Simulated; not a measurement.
# Ta2P2S2, PBE: a self-consistent calculation at fixed positions

Program: an electronic-structure code (development build), plane waves with its own PAW datasets. The cell is a known structure type with other elements put in, then strained and with its atoms displaced. It was generated, and needn't be a real material.

## Input

Lengths are in Å, energies in eV and positions fractional. Keys for the starting density, mixing and convergence are left out.

```yaml
crystal:
  lattice:
    - [3.565251, 0.007003, 0.002412]
    - [0.007003, 3.571468, 0.020103]
    - [0.005079, 0.04233, 7.467357]
  atoms:
    - { symbol: Ta, position: [0.290974, 0.213211, 0.252158] }
    - { symbol: Ta, position: [0.790093, 0.767963, 0.775753] }
    - { symbol: P, position: [0.207079, 0.785651, 0.49896] }
    - { symbol: P, position: [0.751717, 0.294776, 0.520735] }
    - { symbol: S, position: [0.768328, 0.742829, 0.144018] }
    - { symbol: S, position: [0.301508, 0.213527, 0.878262] }
kpoints:
  mp_grid: { grid: [5, 5, 3], shift: [0.0, 0.5, 0.0] }
magnetization:
  spin_polarized: false
scf:
  occupations: { method: fermi_dirac }
  lower_state_search: "off"
hamiltonian:
  pseudopotentials: { kind: paw }
  xc: pbe
basis:
  ecutwfc: 420
```

## Result

- Free energy: -23182.2395 eV per cell, -3863.7066 eV per atom (its zero depends on the PAW datasets)
- Energy extrapolated to zero smearing: -23182.1701 eV per cell
- Valence electrons: 48
- k-points at the start of the run: 38
- Spin: not polarised

Electrons near each atom are the smooth valence density's integral over a sphere (radii in Å: Ta 1.40, P 1.39, S 1.32). The spheres may overlap, only waves up to 11 Å⁻¹ are summed, and the values aren't ionic charges.

| Atom | Electrons |
|---|---|
| Ta 1 | 11.23 |
| Ta 2 | 11.22 |
| P 3 | 4.97 |
| P 4 | 4.89 |
| S 5 | 5.49 |
| S 6 | 5.51 |

Long-wave Fourier components of the smooth valence density, as its integral over the cell times exp(-iG·r), in electrons:

| h k l | d, Å | Re | Im |
|---|---|---|---|
| 0 0 1 | 7.467 | 0.24 | -0.12 |
| 0 0 2 | 3.733 | -11.4 | 2.28 |
| 0 1 0 | 3.571 | 3.25 | 0.29 |
| 1 0 0 | 3.565 | -0.08 | 0.24 |
| 0 1 1 | 3.236 | -8.71 | 0.58 |
| 1 0 1 | 3.219 | -10.4 | 3.61 |
| 1 0 -1 | 3.216 | 8.97 | -1.71 |
| 0 1 -1 | 3.208 | 9.86 | 1.28 |
| 0 1 2 | 2.595 | 0.22 | 0.57 |
| 1 0 2 | 2.580 | 3.01 | -0.79 |
| 1 0 -2 | 2.577 | -2.32 | 0.19 |
| 0 1 -2 | 2.566 | -3.86 | -1.22 |
| 1 1 0 | 2.528 | -11.5 | 2.03 |
| 1 -1 0 | 2.518 | 11.0 | -5.26 |

This state isn't known to be the ground state.
